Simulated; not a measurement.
# S4Mo4GeI2La2, a composed functional: a self-consistent calculation at fixed positions

Program: an electronic-structure code (development build), plane waves with its own PAW datasets. The cell is a stack of two films. It was generated, and needn't be a real material.

## Input

Lengths are in Å, energies in eV and positions fractional. Keys for the starting density, mixing and convergence are left out.

```yaml
crystal:
  lattice:
    - [4.09962, 0.126323, -0.099907]
    - [1.94041, -3.384407, -0.118702]
    - [-0.574497, 0.456479, 22.310523]
  atoms:
    - { symbol: S, position: [0.681258, 0.267581, 0.163253] }
    - { symbol: S, position: [0.660133, 0.251323, 0.365731] }
    - { symbol: S, position: [0.682703, 0.249687, 0.074165] }
    - { symbol: S, position: [0.700619, 0.268186, 0.266293] }
    - { symbol: Mo, position: [0.030974, 0.599521, 0.020959] }
    - { symbol: Mo, position: [0.017514, 0.581749, 0.218864] }
    - { symbol: Mo, position: [0.347268, 0.918686, 0.122195] }
    - { symbol: Mo, position: [0.33178, 0.924487, 0.316549] }
    - { symbol: Ge, position: [0.49306, 0.562038, 0.699731] }
    - { symbol: I, position: [0.152004, 0.236664, 0.902493] }
    - { symbol: I, position: [0.856881, 0.896116, 0.494659] }
    - { symbol: La, position: [0.163002, 0.200237, 0.603598] }
    - { symbol: La, position: [0.853426, 0.887502, 0.787832] }
kpoints:
  mp_grid: { grid: [5, 5, 1], shift: [0.0, 0.0, 0.0] }
magnetization:
  spin_polarized: false
scf:
  occupations: { method: fermi_dirac }
  lower_state_search: "off"
hamiltonian:
  pseudopotentials: { kind: paw }
  xc: { exchange: slater, correlation: pbe }
basis:
  ecutwfc: 420
```

## Result

- Free energy: -53389.4288 eV per cell, -4106.8791 eV per atom (its zero depends on the PAW datasets)
- Energy extrapolated to zero smearing: -53389.2166 eV per cell
- Valence electrons: 150
- k-points at the start of the run: 13
- Spin: not polarised

Electrons near each atom are the smooth valence density's integral over a sphere (radii in Å: S 1.32, Mo 1.40, Ge 1.40, I 1.40, La 1.40). The spheres may overlap, only waves up to 11 Å⁻¹ are summed, and the values aren't ionic charges.

| Atom | Electrons |
|---|---|
| S 1 | 6.02 |
| S 2 | 5.34 |
| S 3 | 5.81 |
| S 4 | 5.75 |
| Mo 5 | 12.32 |
| Mo 6 | 12.63 |
| Mo 7 | 12.70 |
| Mo 8 | 12.54 |
| Ge 9 | 12.85 |
| I 10 | 15.05 |
| I 11 | 15.04 |
| La 12 | 8.16 |
| La 13 | 8.19 |

Long-wave Fourier components of the smooth valence density, as its integral over the cell times exp(-iG·r), in electrons:

| h k l | d, Å | Re | Im |
|---|---|---|---|
| 0 0 1 | 22.275 | 11.1 | -16.3 |
| 0 0 2 | 11.137 | -8.81 | -11.5 |
| 0 0 3 | 7.425 | -1.60 | 3.84 |
| 0 0 4 | 5.569 | 6.00 | -0.87 |
| 0 0 5 | 4.455 | -26.5 | 0.87 |
| 0 0 6 | 3.712 | 8.03 | -7.38 |
| 1 0 0 | 3.619 | 12.0 | -7.42 |
| 1 0 -1 | 3.585 | 7.79 | -14.1 |
| 1 0 1 | 3.558 | 8.26 | -14.3 |
| 1 0 -2 | 3.466 | 18.4 | -5.43 |
| 0 1 0 | 3.440 | 5.38 | 3.54 |
| 0 1 -1 | 3.422 | -16.5 | 0.34 |
| 1 1 0 | 3.420 | -4.88 | 0.13 |
| 1 0 2 | 3.418 | 20.5 | 10.9 |

This state isn't known to be the ground state.
